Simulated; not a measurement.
# Nb4Se8In, a composed functional: a self-consistent calculation at fixed positions

Program: an electronic-structure code (development build), plane waves with its own PAW datasets. The cell is a known structure type with other elements put in, at an estimated volume. It was generated, and needn't be a real material.

## Input

Lengths are in Å, energies in eV and positions fractional. Keys for the starting density, mixing and convergence are left out.

```yaml
crystal:
  lattice:
    - [0.0, 5.237641, 5.237641]
    - [5.237641, 0.0, 5.237641]
    - [5.237641, 5.237641, 0.0]
  atoms:
    - { symbol: Nb, position: [0.3969, 0.3969, 0.3969] }
    - { symbol: Nb, position: [0.8093, 0.3969, 0.3969] }
    - { symbol: Nb, position: [0.3969, 0.3969, 0.8093] }
    - { symbol: Nb, position: [0.3969, 0.8093, 0.3969] }
    - { symbol: Se, position: [0.6357, 0.6357, 0.6357] }
    - { symbol: Se, position: [0.0929, 0.6357, 0.6357] }
    - { symbol: Se, position: [0.6357, 0.6357, 0.0929] }
    - { symbol: Se, position: [0.6357, 0.0929, 0.6357] }
    - { symbol: Se, position: [0.1344, 0.1344, 0.1344] }
    - { symbol: Se, position: [0.5968, 0.1344, 0.1344] }
    - { symbol: Se, position: [0.1344, 0.1344, 0.5968] }
    - { symbol: Se, position: [0.1344, 0.5968, 0.1344] }
    - { symbol: In, position: [0.0, 0.0, 0.0] }
kpoints:
  mp_grid: { grid: [3, 3, 3], shift: [0.0, 0.0, 0.0] }
magnetization:
  spin_polarized: false
scf:
  occupations: { method: fermi_dirac }
  lower_state_search: "off"
hamiltonian:
  pseudopotentials: { kind: paw }
  xc: { exchange: r2scan, correlation: pbe }
basis:
  ecutwfc: 500
```

## Result

- Free energy: -67697.7468 eV per cell, -5207.5190 eV per atom (its zero depends on the PAW datasets)
- Energy extrapolated to zero smearing: -67697.6426 eV per cell
- Valence electrons: 193
- k-points at the start of the run: 4
- Spin: not polarised

Electrons near each atom are the smooth valence density's integral over a sphere (radii in Å: Nb 1.40, Se 1.40, In 1.40). The spheres may overlap, only waves up to 11 Å⁻¹ are summed, and the values aren't ionic charges.

| Atom | Electrons |
|---|---|
| Nb 1 | 11.30 |
| Nb 2 | 11.30 |
| Nb 3 | 11.30 |
| Nb 4 | 11.30 |
| Se 5 | 15.25 |
| Se 6 | 15.25 |
| Se 7 | 15.25 |
| Se 8 | 15.25 |
| Se 9 | 15.26 |
| Se 10 | 15.26 |
| Se 11 | 15.26 |
| Se 12 | 15.26 |
| In 13 | 11.73 |

Long-wave Fourier components of the smooth valence density, as its integral over the cell times exp(-iG·r), in electrons:

| h k l | d, Å | Re | Im |
|---|---|---|---|
| 0 0 1 | 6.048 | -10.5 | -8.90 |
| 0 1 0 | 6.048 | -10.5 | -8.90 |
| 1 0 0 | 6.048 | -10.5 | -8.90 |
| 1 1 1 | 6.048 | -10.5 | 8.90 |
| 0 1 1 | 5.238 | 7.65 | 0.00 |
| 1 0 1 | 5.238 | 7.65 | 0.00 |
| 1 1 0 | 5.238 | 7.65 | 0.00 |
| 0 1 -1 | 3.704 | 12.7 | 0.00 |
| 1 0 -1 | 3.704 | 12.7 | 0.00 |
| 1 1 2 | 3.704 | 12.7 | 0.00 |
| 1 2 1 | 3.704 | 12.7 | 0.00 |
| 1 -1 0 | 3.704 | 12.7 | 0.00 |
| 2 1 1 | 3.704 | 12.7 | 0.00 |
| 0 1 2 | 3.158 | 14.3 | -9.96 |

This state isn't known to be the ground state.
